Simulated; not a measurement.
# As2Cd2Ca, PBE: a self-consistent calculation at fixed positions

Program: an electronic-structure code (development build), plane waves with its own PAW datasets. The cell is strained, with displaced atoms. It was generated, and needn't be a real material.

## Input

Lengths are in Å, energies in eV and positions fractional. Keys for the starting density, mixing and convergence are left out.

```yaml
crystal:
  lattice:
    - [4.433837, -0.104145, 0.015689]
    - [-2.307111, 3.89237, -0.157899]
    - [0.025668, -0.283479, 6.892903]
  atoms:
    - { symbol: As, position: [0.324835, 0.659536, 0.222205] }
    - { symbol: As, position: [0.624116, 0.262942, 0.74397] }
    - { symbol: Cd, position: [0.350466, 0.662898, 0.63047] }
    - { symbol: Cd, position: [0.701937, 0.35666, 0.344778] }
    - { symbol: Ca, position: [0.989823, 0.99573, 0.030098] }
kpoints:
  mp_grid: { grid: [5, 5, 3], shift: [0.5, 0.5, 0.5] }
magnetization:
  spin_polarized: false
scf:
  occupations: { method: fermi_dirac, width: 0.0132 }
  lower_state_search: "off"
hamiltonian:
  pseudopotentials: { kind: paw }
  xc: pbe
basis:
  ecutwfc: 420
```

## Result

- Free energy: -28040.2437 eV per cell, -5608.0487 eV per atom (its zero depends on the PAW datasets)
- Energy extrapolated to zero smearing: -28040.2437 eV per cell
- Valence electrons: 80
- k-points at the start of the run: 38
- Spin: not polarised

Electrons near each atom are the smooth valence density's integral over a sphere (radii in Å: As 1.40, Cd 1.40, Ca 1.40). The spheres may overlap, only waves up to 11 Å⁻¹ are summed, and the values aren't ionic charges.

| Atom | Electrons |
|---|---|
| As 1 | 14.24 |
| As 2 | 14.17 |
| Cd 3 | 18.83 |
| Cd 4 | 18.82 |
| Ca 5 | 8.48 |

Long-wave Fourier components of the smooth valence density, as its integral over the cell times exp(-iG·r), in electrons:

| h k l | d, Å | Re | Im |
|---|---|---|---|
| 0 0 1 | 6.877 | -12.4 | -3.14 |
| 1 -1 0 | 3.914 | -21.5 | 2.92 |
| 0 1 0 | 3.828 | -18.2 | -0.56 |
| 1 0 0 | 3.759 | -20.4 | 0.47 |
| 1 -1 1 | 3.469 | 11.8 | -0.24 |
| 0 1 -1 | 3.464 | 13.8 | -5.66 |
| 0 0 2 | 3.438 | -21.9 | -7.94 |
| 1 0 -1 | 3.349 | 10.7 | 5.27 |
| 1 -1 -1 | 3.338 | 15.6 | -0.23 |
| 1 0 1 | 3.251 | 16.1 | -7.88 |
| 0 1 1 | 3.236 | 16.1 | 5.61 |
| 0 1 -2 | 2.666 | -8.11 | 5.70 |
| 1 -1 2 | 2.643 | 40.8 | 1.14 |
| 1 0 -2 | 2.583 | 39.1 | -5.88 |

This state isn't known to be the ground state.
